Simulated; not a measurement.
# SrZnLi, r2SCAN: a self-consistent calculation at fixed positions

Program: an electronic-structure code (development build), plane waves with its own PAW datasets. The cell is a known structure type with other elements put in, then strained and with its atoms displaced. It was generated, and needn't be a real material.

## Input

Lengths are in Å, energies in eV and positions fractional. Keys for the starting density, mixing and convergence are left out.

```yaml
crystal:
  lattice:
    - [-0.049228, 2.939806, 2.936599]
    - [2.956713, -0.052111, 2.939483]
    - [2.995446, 2.981422, -0.090844]
  atoms:
    - { symbol: Sr, position: [0.024703, 0.966791, 0.012406] }
    - { symbol: Zn, position: [0.783634, 0.757484, 0.747091] }
    - { symbol: Li, position: [0.246184, 0.229712, 0.257592] }
kpoints:
  mp_grid: { grid: [5, 5, 5], shift: [0.5, 0.5, 0.0] }
magnetization:
  spin_polarized: false
scf:
  occupations: { method: fermi_dirac }
  lower_state_search: "off"
hamiltonian:
  pseudopotentials: { kind: paw }
  xc: r2scan
basis:
  ecutwfc: 500
```

## Result

- Free energy: -7081.7815 eV per cell, -2360.5938 eV per atom (its zero depends on the PAW datasets)
- Energy extrapolated to zero smearing: -7081.7418 eV per cell
- Valence electrons: 25
- k-points at the start of the run: 63
- Spin: not polarised

Electrons near each atom are the smooth valence density's integral over a sphere (radii in Å: Sr 1.40, Zn 1.40, Li 1.40). The spheres may overlap, only waves up to 11 Å⁻¹ are summed, and the values aren't ionic charges.

| Atom | Electrons |
|---|---|
| Sr 1 | 8.54 |
| Zn 2 | 11.63 |
| Li 3 | 2.91 |

Long-wave Fourier components of the smooth valence density, as its integral over the cell times exp(-iG·r), in electrons:

| h k l | d, Å | Re | Im |
|---|---|---|---|
| 0 0 1 | 3.518 | 5.14 | 6.82 |
| 0 1 0 | 3.458 | 5.92 | 8.29 |
| 1 0 0 | 3.454 | 7.23 | 6.15 |
| 1 1 1 | 3.379 | 2.77 | -7.00 |
| 0 1 1 | 3.000 | -5.60 | 0.69 |
| 1 0 1 | 2.986 | -5.53 | 0.60 |
| 1 1 0 | 2.981 | -5.25 | 2.09 |
| 1 0 -1 | 2.147 | 10.8 | -1.62 |
| 0 1 -1 | 2.144 | 10.8 | 0.62 |
| 1 -1 0 | 2.120 | 10.5 | -2.21 |
| 1 1 2 | 2.112 | 10.6 | -1.65 |
| 1 2 1 | 2.084 | 10.3 | -1.03 |
| 2 1 1 | 2.077 | 9.89 | -3.12 |
| 1 1 -1 | 1.829 | 3.61 | 4.48 |

This state isn't known to be the ground state.
